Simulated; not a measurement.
# B4Tm2, r2SCAN: a self-consistent calculation at fixed positions

Program: an electronic-structure code (development build), plane waves with its own PAW datasets. The cell is strained, with displaced atoms. It was generated, and needn't be a real material.

## Input

Lengths are in Å, energies in eV and positions fractional. Keys for the starting density, mixing and convergence are left out.

```yaml
crystal:
  lattice:
    - [1.691761, 2.800813, -3.974976]
    - [-1.677329, 2.803979, 0.008656]
    - [1.579467, 2.758976, 3.894677]
  atoms:
    - { symbol: B, position: [0.479361, 0.280316, 0.922707] }
    - { symbol: B, position: [0.890046, 0.272542, 0.433633] }
    - { symbol: B, position: [0.080905, 0.626148, 0.588379] }
    - { symbol: B, position: [0.603848, 0.659147, 0.113373] }
    - { symbol: Tm, position: [0.00804, 0.981015, 0.028386] }
    - { symbol: Tm, position: [0.499783, 0.971564, 0.518075] }
kpoints:
  mp_grid: { grid: [4, 6, 4], shift: [0.0, 0.0, 0.0] }
magnetization:
  spin_polarized: false
scf:
  occupations: { method: fermi_dirac, width: 0.147 }
  lower_state_search: standard
hamiltonian:
  pseudopotentials: { kind: paw }
  xc: r2scan
basis:
  ecutwfc: 500
```

## Result

- Free energy: -26472.7170 eV per cell, -4412.1195 eV per atom (its zero depends on the PAW datasets)
- Energy extrapolated to zero smearing: -26472.1727 eV per cell
- Valence electrons: 58
- k-points at the start of the run: 52
- Spin: not polarised

Electrons near each atom are the smooth valence density's integral over a sphere (radii in Å: B 1.15, Tm 1.40). The spheres may overlap, only waves up to 11 Å⁻¹ are summed, and the values aren't ionic charges.

| Atom | Electrons |
|---|---|
| B 1 | 2.91 |
| B 2 | 3.03 |
| B 3 | 2.80 |
| B 4 | 3.05 |
| Tm 5 | 21.04 |
| Tm 6 | 21.06 |

Long-wave Fourier components of the smooth valence density, as its integral over the cell times exp(-iG·r), in electrons:

| h k l | d, Å | Re | Im |
|---|---|---|---|
| 1 0 0 | 4.662 | -0.37 | 0.46 |
| 0 0 1 | 4.529 | -0.48 | -1.32 |
| 1 0 -1 | 3.933 | 28.2 | 4.35 |
| 0 1 1 | 3.021 | 0.65 | -1.91 |
| 1 1 0 | 3.011 | 0.65 | -1.61 |
| 0 1 0 | 2.867 | 28.3 | 4.00 |
| 1 0 1 | 2.830 | 27.4 | -4.65 |
| 1 1 1 | 2.792 | 27.2 | -0.89 |
| 2 0 -1 | 2.408 | 0.34 | -1.59 |
| 1 0 -2 | 2.352 | 0.06 | 1.31 |
| 1 -1 -1 | 2.339 | 27.7 | -0.98 |
| 2 0 0 | 2.331 | 28.1 | -1.81 |
| 1 1 -1 | 2.296 | 26.6 | 7.27 |
| 2 1 0 | 2.289 | 27.4 | 2.90 |

This state isn't known to be the ground state.
